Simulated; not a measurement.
# Sr4Fe4O8, PBE +U: a self-consistent calculation at fixed positions

Program: an electronic-structure code (development build), plane waves with its own PAW datasets. The cell is strained, with displaced atoms. It was generated, and needn't be a real material.

## Input

Lengths are in Å, energies in eV and positions fractional. Keys for the starting density, mixing and convergence are left out.

```yaml
crystal:
  lattice:
    - [7.915703, -0.160527, -0.015931]
    - [-0.080264, 3.740026, 8.7e-05]
    - [-0.01387, 0.000152, 7.036274]
  atoms:
    - { symbol: Sr, position: [0.262175, 0.527631, 0.251827] }
    - { symbol: Sr, position: [0.247518, 0.513344, 0.757895] }
    - { symbol: Sr, position: [0.751053, 0.500716, 0.236902] }
    - { symbol: Sr, position: [0.755837, 0.498235, 0.738562] }
    - { symbol: Fe, position: [0.001873, 0.022584, 0.00538] }
    - { symbol: Fe, position: [7.6e-05, 0.998109, 0.501634] }
    - { symbol: Fe, position: [0.48679, 0.006442, 0.993774] }
    - { symbol: Fe, position: [0.506944, 0.009154, 0.496543] }
    - { symbol: O, position: [0.252094, 0.995126, 0.00224] }
    - { symbol: O, position: [0.251826, 0.97269, 0.483847] }
    - { symbol: O, position: [0.760654, 0.020268, 0.987293] }
    - { symbol: O, position: [0.757191, 0.017138, 0.505198] }
    - { symbol: O, position: [0.997029, 0.473859, 0.989799] }
    - { symbol: O, position: [0.005029, 0.481778, 0.493735] }
    - { symbol: O, position: [0.491453, 0.516086, 0.002292] }
    - { symbol: O, position: [0.518133, 0.485092, 0.504528] }
kpoints:
  mp_grid: { grid: [3, 5, 3], shift: [0.0, 0.5, 0.0] }
magnetization:
  spin_polarized: true
scf:
  occupations: { method: fermi_dirac }
hamiltonian:
  pseudopotentials: { kind: paw }
  xc: pbe
  hubbard:
    projectors: all-electron-ortho-atomic
    sites: [{ species: Fe, l: d, u_eff: 5.32 }]
basis:
  ecutwfc: 420
```

## Result

- Free energy: -36638.8936 eV per cell, -2289.9309 eV per atom (its zero depends on the PAW datasets)
- Energy extrapolated to zero smearing: -36638.8793 eV per cell
- Valence electrons: 152
- k-points at the start of the run: 23
- Spin: collinear
- Total spin moment of the cell: about 0.0 μB

Electrons near each atom are the smooth valence density's integral over a sphere (radii in Å: Sr 1.40, Fe 1.40, O 0.95). The spheres may overlap, only waves up to 11 Å⁻¹ are summed, and the values aren't ionic charges. The spin moments are the program's own, from other spheres that don't overlap.

| Atom | Electrons | Spin moment, μB |
|---|---|---|
| Sr 1 | 8.23 | 0.00 |
| Sr 2 | 8.17 | 0.00 |
| Sr 3 | 8.15 | 0.00 |
| Sr 4 | 8.21 | 0.00 |
| Fe 5 | 16.54 | 2.96 |
| Fe 6 | 16.27 | -3.13 |
| Fe 7 | 16.26 | -3.16 |
| Fe 8 | 16.21 | 3.11 |
| O 9 | 5.79 | -0.03 |
| O 10 | 5.73 | 0.01 |
| O 11 | 5.73 | 0.01 |
| O 12 | 5.76 | 0.00 |
| O 13 | 5.84 | 0.10 |
| O 14 | 5.79 | -0.10 |
| O 15 | 5.80 | -0.10 |
| O 16 | 5.80 | 0.10 |

Long-wave Fourier components of the smooth valence density, as its integral over the cell times exp(-iG·r), in electrons:

| h k l | d, Å | Re | Im |
|---|---|---|---|
| 1 0 0 | 7.910 | 0.48 | -0.47 |
| 0 0 1 | 7.036 | 0.38 | 0.12 |
| 1 0 -1 | 5.268 | 1.40 | -3.26 |
| 1 0 1 | 5.247 | -1.20 | -2.36 |
| 2 0 0 | 3.955 | 26.2 | 2.66 |
| 0 1 0 | 3.738 | 26.6 | -2.97 |
| 0 0 2 | 3.518 | 66.3 | 1.32 |
| 2 0 -1 | 3.454 | -0.82 | 5.03 |
| 2 0 1 | 3.442 | 0.25 | 5.18 |
| 1 -1 0 | 3.435 | -3.12 | 1.00 |
| 1 1 0 | 3.326 | 4.01 | -2.88 |
| 0 1 -1 | 3.301 | -0.94 | -1.32 |
| 0 1 1 | 3.301 | 0.42 | -1.99 |
| 1 0 -2 | 3.219 | -2.08 | 0.76 |

This state isn't known to be the ground state.
